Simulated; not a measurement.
# Cu6P2Se8, PBE: a self-consistent calculation at fixed positions

Program: an electronic-structure code (development build), plane waves with its own PAW datasets. The cell is a slab in vacuum. It was generated, and needn't be a real material.

## Input

Lengths are in Å, energies in eV and positions fractional. Keys for the starting density, mixing and convergence are left out.

```yaml
crystal:
  lattice:
    - [7.855902, 0.0, 0.0]
    - [-0.006687, 6.76151, 0.0]
    - [0.0, 0.0, 13.683107]
  atoms:
    - { symbol: Cu, position: [0.008677, 0.20732, 0.394266] }
    - { symbol: Cu, position: [0.511257, 0.832365, 0.142236] }
    - { symbol: Cu, position: [0.223135, 0.329069, 0.140736] }
    - { symbol: Cu, position: [0.243488, 0.679498, 0.382661] }
    - { symbol: Cu, position: [0.765615, 0.344209, 0.15663] }
    - { symbol: Cu, position: [0.752029, 0.701369, 0.38431] }
    - { symbol: P, position: [0.011273, 0.847008, 0.169843] }
    - { symbol: P, position: [0.481721, 0.171151, 0.379567] }
    - { symbol: Se, position: [0.981038, 0.843663, 0.334655] }
    - { symbol: Se, position: [0.484943, 0.157531, 0.092398] }
    - { symbol: Se, position: [0.007754, 0.179177, 0.092129] }
    - { symbol: Se, position: [0.51134, 0.838443, 0.321027] }
    - { symbol: Se, position: [0.250834, 0.347451, 0.310644] }
    - { symbol: Se, position: [0.240006, 0.676694, 0.080399] }
    - { symbol: Se, position: [0.750017, 0.335128, 0.326524] }
    - { symbol: Se, position: [0.760525, 0.646424, 0.089388] }
kpoints:
  mp_grid: { grid: [3, 3, 1], shift: [0.0, 0.5, 0.0] }
magnetization:
  spin_polarized: false
scf:
  occupations: { method: fermi_dirac }
  lower_state_search: "off"
hamiltonian:
  pseudopotentials: { kind: paw }
  xc: pbe
basis:
  ecutwfc: 420
```

## Result

- Free energy: -85012.8303 eV per cell, -5313.3019 eV per atom (its zero depends on the PAW datasets)
- Energy extrapolated to zero smearing: -85012.6996 eV per cell
- Valence electrons: 252
- k-points at the start of the run: 5
- Spin: not polarised

Electrons near each atom are the smooth valence density's integral over a sphere (radii in Å: Cu 1.40, P 1.39, Se 1.40). The spheres may overlap, only waves up to 11 Å⁻¹ are summed, and the values aren't ionic charges.

| Atom | Electrons |
|---|---|
| Cu 1 | 18.32 |
| Cu 2 | 18.53 |
| Cu 3 | 18.94 |
| Cu 4 | 18.32 |
| Cu 5 | 18.68 |
| Cu 6 | 18.67 |
| P 7 | 4.35 |
| P 8 | 4.26 |
| Se 9 | 15.29 |
| Se 10 | 14.92 |
| Se 11 | 15.19 |
| Se 12 | 15.11 |
| Se 13 | 15.10 |
| Se 14 | 14.88 |
| Se 15 | 15.04 |
| Se 16 | 14.96 |

Long-wave Fourier components of the smooth valence density, as the integral over the cell of the density times exp(-iG·r), in electrons:

| h k l | d, Å | Re | Im |
|---|---|---|---|
| 0 0 1 | 13.683 | 15.8 | -178 |
| 1 0 0 | 7.856 | 7.47 | 0.43 |
| 0 0 2 | 6.842 | -17.6 | -3.98 |
| 1 0 1 | 6.813 | -15.2 | -7.01 |
| 1 0 -1 | 6.813 | -19.8 | -2.05 |
| 0 1 0 | 6.761 | -14.7 | -0.09 |
| 0 1 1 | 6.062 | -4.04 | -5.55 |
| 0 1 -1 | 6.062 | 0.71 | -27.5 |
| 1 0 2 | 5.159 | 3.90 | 18.6 |
| 1 0 -2 | 5.159 | 11.1 | -28.1 |
| 1 -1 0 | 5.127 | -2.96 | 28.0 |
| 1 1 0 | 5.122 | -14.1 | -28.4 |
| 0 1 2 | 4.809 | -24.3 | 8.58 |
| 0 1 -2 | 4.809 | 29.2 | 4.72 |

This state isn't known to be the ground state.
